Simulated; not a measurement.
# H4Ca8N4, PBE: a self-consistent calculation at fixed positions

Program: an electronic-structure code (development build), plane waves with its own PAW datasets. The cell is a crystal's, with a point defect. It was generated, and needn't be a real material.

## Input

Lengths are in Å, energies in eV and positions fractional. Keys for the starting density, mixing and convergence are left out.

```yaml
crystal:
  lattice:
    - [0.005832, 5.120486, 5.136675]
    - [5.08928, 0.013651, 5.128857]
    - [5.141683, 5.16507, -0.038752]
  atoms:
    - { symbol: H, position: [0.99867, 0.930565, 0.018591] }
    - { symbol: H, position: [0.493671, 0.991152, 0.01167] }
    - { symbol: H, position: [0.018901, 0.975417, 0.478499] }
    - { symbol: H, position: [0.024427, 0.565569, 0.98646] }
    - { symbol: Ca, position: [0.228256, 0.262234, 0.244725] }
    - { symbol: Ca, position: [0.269671, 0.727675, 0.788749] }
    - { symbol: "N", position: [0.254547, 0.260638, 0.698655] }
    - { symbol: Ca, position: [0.695498, 0.268959, 0.779069] }
    - { symbol: Ca, position: [0.752041, 0.26224, 0.252717] }
    - { symbol: Ca, position: [0.736946, 0.761888, 0.787703] }
    - { symbol: Ca, position: [0.211937, 0.812678, 0.223009] }
    - { symbol: Ca, position: [0.700247, 0.769138, 0.281913] }
    - { symbol: "N", position: [0.471551, 0.538259, 0.496741] }
    - { symbol: Ca, position: [0.000585, 0.490864, 0.494301] }
    - { symbol: "N", position: [0.515432, 0.509516, 0.025433] }
    - { symbol: "N", position: [0.495373, 0.038363, 0.515045] }
kpoints:
  mp_grid: { grid: [3, 3, 3], shift: [0.0, 0.0, 0.5] }
magnetization:
  spin_polarized: false
scf:
  occupations: { method: fermi_dirac }
  lower_state_search: "off"
hamiltonian:
  pseudopotentials: { kind: paw }
  xc: pbe
basis:
  ecutwfc: 420
```

## Result

- Free energy: -16130.8365 eV per cell, -1008.1773 eV per atom (its zero depends on the PAW datasets)
- Energy extrapolated to zero smearing: -16130.7145 eV per cell
- Valence electrons: 104
- k-points at the start of the run: 14
- Spin: not polarised

Electrons near each atom are the smooth valence density's integral over a sphere (radii in Å: H 0.66, Ca 1.40, N 1.02). The spheres may overlap, only waves up to 11 Å⁻¹ are summed, and the values aren't ionic charges.

| Atom | Electrons |
|---|---|
| H 1 | 0.64 |
| H 2 | 0.63 |
| H 3 | 0.63 |
| H 4 | 0.64 |
| Ca 5 | 8.58 |
| Ca 6 | 8.55 |
| N 7 | 4.29 |
| Ca 8 | 8.53 |
| Ca 9 | 8.51 |
| Ca 10 | 8.53 |
| Ca 11 | 8.56 |
| Ca 12 | 8.63 |
| N 13 | 4.52 |
| Ca 14 | 8.92 |
| N 15 | 4.64 |
| N 16 | 4.47 |

Long-wave Fourier components of the smooth valence density, as the integral over the cell of the density times exp(-iG·r), in electrons:

| h k l | d, Å | Re | Im |
|---|---|---|---|
| 0 0 1 | 5.980 | -7.38 | -5.17 |
| 1 1 1 | 5.920 | 10.0 | 2.41 |
| 1 0 0 | 5.911 | -7.91 | 2.24 |
| 0 1 0 | 5.899 | -10.2 | 3.83 |
| 1 1 0 | 5.152 | 0.15 | -1.33 |
| 1 0 1 | 5.136 | -6.25 | -4.05 |
| 0 1 1 | 5.112 | -0.41 | 1.45 |
| 0 1 -1 | 3.648 | 5.65 | 6.65 |
| 1 0 -1 | 3.645 | -0.43 | 4.76 |
| 1 1 2 | 3.644 | -5.47 | 1.59 |
| 2 1 1 | 3.626 | 6.19 | -4.53 |
| 1 2 1 | 3.613 | -1.36 | -5.88 |
| 1 -1 0 | 3.603 | -3.98 | -0.09 |
| 1 1 -1 | 3.120 | 16.1 | -1.05 |

This state isn't known to be the ground state.
